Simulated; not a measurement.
# TlOs2B2, r2SCAN: a self-consistent calculation at fixed positions

Program: an electronic-structure code (development build), plane waves with its own PAW datasets. The cell is a known structure type with other elements put in, at an estimated volume. It was generated, and needn't be a real material.

## Input

Lengths are in Å, energies in eV and positions fractional. Keys for the starting density, mixing and convergence are left out.

```yaml
crystal:
  lattice:
    - [0.0, 3.6576, 0.0]
    - [3.6576, 0.0, 0.0]
    - [1.8288, 1.8288, -4.800537]
  atoms:
    - { symbol: Tl, position: [0.0, 0.0, 0.0] }
    - { symbol: Os, position: [0.75, 0.25, 0.5] }
    - { symbol: Os, position: [0.25, 0.75, 0.5] }
    - { symbol: B, position: [0.375, 0.375, 0.25] }
    - { symbol: B, position: [0.625, 0.625, 0.75] }
kpoints:
  mp_grid: { grid: [5, 5, 4], shift: [0.5, 0.5, 0.0] }
magnetization:
  spin_polarized: false
scf:
  occupations: { method: cold, width: 0.1496 }
  lower_state_search: "off"
hamiltonian:
  pseudopotentials: { kind: paw }
  xc: r2scan
basis:
  ecutwfc: 500
```

## Result

- Free energy: -34563.5840 eV per cell, -6912.7168 eV per atom (its zero depends on the PAW datasets)
- Energy extrapolated to zero smearing: -34563.5870 eV per cell
- Valence electrons: 51
- k-points at the start of the run: 33
- Spin: not polarised

Electrons near each atom are the smooth valence density's integral over a sphere (radii in Å: Tl 1.40, Os 1.40, B 1.15). The spheres may overlap, only waves up to 11 Å⁻¹ are summed, and the values aren't ionic charges.

| Atom | Electrons |
|---|---|
| Tl 1 | 11.35 |
| Os 2 | 15.49 |
| Os 3 | 15.49 |
| B 4 | 3.06 |
| B 5 | 3.06 |

Long-wave Fourier components of the smooth valence density, as its integral over the cell times exp(-iG·r), in electrons:

| h k l | d, Å | Re | Im |
|---|---|---|---|
| 0 0 1 | 4.801 | -15.5 | 0.00 |
| 0 1 0 | 3.418 | 5.48 | 0.00 |
| 0 1 1 | 3.418 | 5.48 | 0.00 |
| 1 0 0 | 3.418 | 5.48 | 0.00 |
| 1 0 1 | 3.418 | 5.48 | 0.00 |
| 1 1 1 | 2.586 | -7.50 | 0.00 |
| 1 -1 0 | 2.586 | -7.50 | 0.00 |
| 0 1 2 | 2.409 | 6.56 | 0.00 |
| 0 1 -1 | 2.409 | 6.56 | 0.00 |
| 1 0 2 | 2.409 | 6.56 | 0.00 |
| 1 0 -1 | 2.409 | 6.56 | 0.00 |
| 0 0 2 | 2.400 | 17.4 | 0.00 |
| 1 1 0 | 2.277 | 17.6 | 0.00 |
| 1 1 2 | 2.277 | 17.6 | 0.00 |

This state isn't known to be the ground state.
